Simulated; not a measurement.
# F6Cs2Pt, PBE: a self-consistent calculation at fixed positions

Program: an electronic-structure code (development build), plane waves with its own PAW datasets. The cell is a known structure type with other elements put in, then strained and with its atoms displaced. It was generated, and needn't be a real material.

## Input

Lengths are in Å, energies in eV and positions fractional. Keys for the starting density, mixing and convergence are left out.

```yaml
crystal:
  lattice:
    - [0.000793, 4.292316, 4.298057]
    - [4.276597, -0.026035, 4.324885]
    - [4.291145, 4.333692, -0.040583]
  atoms:
    - { symbol: F, position: [0.221243, 0.274662, 0.736063] }
    - { symbol: F, position: [0.745521, 0.744296, 0.263891] }
    - { symbol: F, position: [0.749062, 0.256745, 0.233079] }
    - { symbol: F, position: [0.262075, 0.730972, 0.708805] }
    - { symbol: F, position: [0.203735, 0.788288, 0.263246] }
    - { symbol: F, position: [0.755633, 0.214347, 0.795113] }
    - { symbol: Cs, position: [0.271115, 0.21021, 0.27811] }
    - { symbol: Cs, position: [0.742383, 0.732011, 0.771572] }
    - { symbol: Pt, position: [0.990228, 0.015251, 0.021604] }
kpoints:
  mp_grid: { grid: [4, 4, 4], shift: [0.5, 0.5, 0.0] }
magnetization:
  spin_polarized: false
scf:
  occupations: { method: gaussian, width: 0.016 }
  lower_state_search: "off"
hamiltonian:
  pseudopotentials: { kind: paw }
  xc: pbe
basis:
  ecutwfc: 420
```

## Result

- Free energy: -28714.8233 eV per cell, -3190.5359 eV per atom (its zero depends on the PAW datasets)
- Energy extrapolated to zero smearing: -28714.8233 eV per cell
- Valence electrons: 78
- k-points at the start of the run: 32
- Spin: not polarised

Electrons near each atom are the smooth valence density's integral over a sphere (radii in Å: F 0.96, Cs 1.40, Pt 1.40). The spheres may overlap, only waves up to 11 Å⁻¹ are summed, and the values aren't ionic charges.

| Atom | Electrons |
|---|---|
| F 1 | 6.60 |
| F 2 | 6.58 |
| F 3 | 6.66 |
| F 4 | 6.56 |
| F 5 | 6.68 |
| F 6 | 6.66 |
| Cs 7 | 6.74 |
| Cs 8 | 6.73 |
| Pt 9 | 16.87 |

Long-wave Fourier components of the smooth valence density, as the integral over the cell of the density times exp(-iG·r), in electrons:

| h k l | d, Å | Re | Im |
|---|---|---|---|
| 0 0 1 | 5.018 | 13.2 | -2.23 |
| 0 1 0 | 4.995 | 15.8 | -1.14 |
| 1 1 1 | 4.956 | 14.4 | -2.55 |
| 1 0 0 | 4.955 | 15.8 | 1.24 |
| 1 1 0 | 4.331 | 15.7 | -0.92 |
| 1 0 1 | 4.326 | 16.1 | 4.79 |
| 0 1 1 | 4.283 | 15.5 | -9.18 |
| 0 1 -1 | 3.085 | 6.58 | -0.24 |
| 1 0 -1 | 3.050 | 5.52 | 7.41 |
| 1 1 2 | 3.049 | 6.50 | -5.07 |
| 1 2 1 | 3.041 | 5.67 | -4.88 |
| 1 -1 0 | 3.038 | 6.25 | 1.54 |
| 2 1 1 | 3.037 | 6.03 | -2.17 |
| 1 1 -1 | 2.623 | 11.6 | 1.54 |

This state isn't known to be the ground state.
